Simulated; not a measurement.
# O4Eu4Cl4, r2SCAN: a self-consistent calculation at fixed positions

Program: an electronic-structure code (development build), plane waves with its own PAW datasets. The cell is strained, with displaced atoms. It was generated, and needn't be a real material.

## Input

Lengths are in Å, energies in eV and positions fractional. Keys for the starting density, mixing and convergence are left out.

```yaml
crystal:
  lattice:
    - [3.883387, 0.142635, -6.662347]
    - [-0.062106, 4.139455, -0.121242]
    - [4.094733, -0.266846, 6.787501]
  atoms:
    - { symbol: O, position: [0.00717, 0.006825, 0.981026] }
    - { symbol: O, position: [0.520374, 0.049369, 0.500487] }
    - { symbol: O, position: [0.328359, 0.533298, 0.260482] }
    - { symbol: O, position: [0.755915, 0.51286, 0.742641] }
    - { symbol: Eu, position: [0.381322, 0.482821, 0.565805] }
    - { symbol: Eu, position: [0.908958, 0.484547, 0.059214] }
    - { symbol: Eu, position: [0.382459, 0.041636, 0.207996] }
    - { symbol: Eu, position: [0.850925, 0.010091, 0.659353] }
    - { symbol: Cl, position: [0.190773, 0.525513, 0.821357] }
    - { symbol: Cl, position: [0.662608, 0.539368, 0.305599] }
    - { symbol: Cl, position: [0.046988, 0.008846, 0.419444] }
    - { symbol: Cl, position: [0.593832, 0.013177, 0.951235] }
kpoints:
  mp_grid: { grid: [3, 4, 3], shift: [0.5, 0.5, 0.0] }
magnetization:
  spin_polarized: false
scf:
  occupations: { method: gaussian, width: 0.1349 }
hamiltonian:
  pseudopotentials: { kind: paw }
  xc: r2scan
basis:
  ecutwfc: 500
```

## Result

- Free energy: -41725.4404 eV per cell, -3477.1200 eV per atom (its zero depends on the PAW datasets)
- Energy extrapolated to zero smearing: -41725.4398 eV per cell
- Valence electrons: 120
- k-points at the start of the run: 18
- Spin: not polarised

Electrons near each atom are the smooth valence density's integral over a sphere (radii in Å: O 0.95, Eu 1.40, Cl 1.28). The spheres may overlap, only waves up to 11 Å⁻¹ are summed, and the values aren't ionic charges.

| Atom | Electrons |
|---|---|
| O 1 | 5.70 |
| O 2 | 5.80 |
| O 3 | 5.75 |
| O 4 | 5.69 |
| Eu 5 | 14.63 |
| Eu 6 | 14.65 |
| Eu 7 | 14.98 |
| Eu 8 | 14.68 |
| Cl 9 | 6.25 |
| Cl 10 | 6.31 |
| Cl 11 | 6.25 |
| Cl 12 | 6.25 |

Long-wave Fourier components of the smooth valence density, as the integral over the cell of the density times exp(-iG·r), in electrons:

| h k l | d, Å | Re | Im |
|---|---|---|---|
| 0 0 1 | 6.948 | -3.39 | -1.88 |
| 1 0 0 | 6.767 | -3.32 | 2.29 |
| 1 0 -1 | 6.714 | 32.7 | -6.18 |
| 0 1 0 | 4.133 | -0.25 | -5.32 |
| 1 0 1 | 3.986 | 1.95 | 16.7 |
| 1 0 -2 | 3.954 | 3.45 | 3.11 |
| 2 0 -1 | 3.854 | -0.22 | 4.50 |
| 0 1 -1 | 3.642 | -1.55 | 2.42 |
| 1 1 -1 | 3.616 | -1.06 | -28.3 |
| 1 1 0 | 3.535 | 0.05 | 6.64 |
| 1 -1 0 | 3.519 | 2.07 | 2.10 |
| 0 0 2 | 3.474 | 1.11 | -16.9 |
| 0 1 1 | 3.467 | -3.47 | -0.84 |
| 1 -1 -1 | 3.430 | -2.58 | -20.1 |

This state isn't known to be the ground state. Spin polarisation was switched off, and a magnetic state may lie much lower.
